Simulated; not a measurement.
# SbSe4Cs3, B3LYP: a self-consistent calculation at fixed positions

Program: an electronic-structure code (development build), plane waves with its own PAW datasets. The cell is a known structure type with other elements put in, at an estimated volume. It was generated, and needn't be a real material.

## Input

Lengths are in Å, energies in eV and positions fractional. Keys for the starting density, mixing and convergence are left out.

```yaml
crystal:
  lattice:
    - [-4.11135, 4.11135, 4.11135]
    - [4.11135, -4.11135, 4.11135]
    - [4.11135, 4.11135, -4.11135]
  atoms:
    - { symbol: Sb, position: [0.0, 0.0, 0.0] }
    - { symbol: Se, position: [0.3804, 0.3804, 0.3804] }
    - { symbol: Se, position: [0.6196, 0.0, 0.0] }
    - { symbol: Se, position: [0.0, 0.0, 0.6196] }
    - { symbol: Se, position: [0.0, 0.6196, 0.0] }
    - { symbol: Cs, position: [0.0, 0.5, 0.5] }
    - { symbol: Cs, position: [0.5, 0.0, 0.5] }
    - { symbol: Cs, position: [0.5, 0.5, 0.0] }
kpoints:
  mp_grid: { grid: [2, 2, 2], shift: [0, 0, 0] }
magnetization:
  spin_polarized: false
scf:
  occupations: { method: fermi_dirac }
hamiltonian:
  pseudopotentials: { kind: paw }
  xc: b3lyp
basis:
  ecutwfc: 420
```

## Result

The hybrid ran on the mesh above. Its free energy and density were then corrected to a 3×3×3 mesh, by adding the change that a BLYP run showed between the two meshes.

- Free energy: -45482.6717 eV per cell, -5685.3340 eV per atom (its zero depends on the PAW datasets)
- Valence electrons: 106
- k-points at the start of the run: 3
- Spin: not polarised

Electrons near each atom are the smooth valence density's integral over a sphere (radii in Å: Sb 1.40, Se 1.40, Cs 1.40). The spheres may overlap, only waves up to 11 Å⁻¹ are summed, and the values aren't ionic charges.

| Atom | Electrons |
|---|---|
| Sb 1 | 12.90 |
| Se 2 | 14.96 |
| Se 3 | 14.96 |
| Se 4 | 14.96 |
| Se 5 | 14.96 |
| Cs 6 | 6.71 |
| Cs 7 | 6.71 |
| Cs 8 | 6.71 |

Long-wave Fourier components of the smooth valence density, as the integral over the cell of the density times exp(-iG·r), in electrons:

| h k l | d, Å | Re | Im |
|---|---|---|---|
| 0 0 1 | 5.814 | 13.7 | 0.00 |
| 0 1 0 | 5.814 | 13.7 | 0.00 |
| 0 1 -1 | 5.814 | 13.7 | 0.00 |
| 1 0 0 | 5.814 | 13.7 | 0.00 |
| 1 0 -1 | 5.814 | 13.7 | 0.00 |
| 1 -1 0 | 5.814 | 13.7 | 0.00 |
| 1 1 -1 | 4.111 | -12.4 | 0.00 |
| 1 -1 1 | 4.111 | -12.4 | 0.00 |
| 1 -1 -1 | 4.111 | -12.4 | 0.00 |
| 0 1 1 | 3.357 | 1.21 | 27.8 |
| 0 1 -2 | 3.357 | 1.21 | 27.8 |
| 0 2 -1 | 3.357 | 1.21 | -27.8 |
| 1 0 1 | 3.357 | 1.21 | 27.8 |
| 1 0 -2 | 3.357 | 1.21 | 27.8 |

This state isn't known to be the ground state.
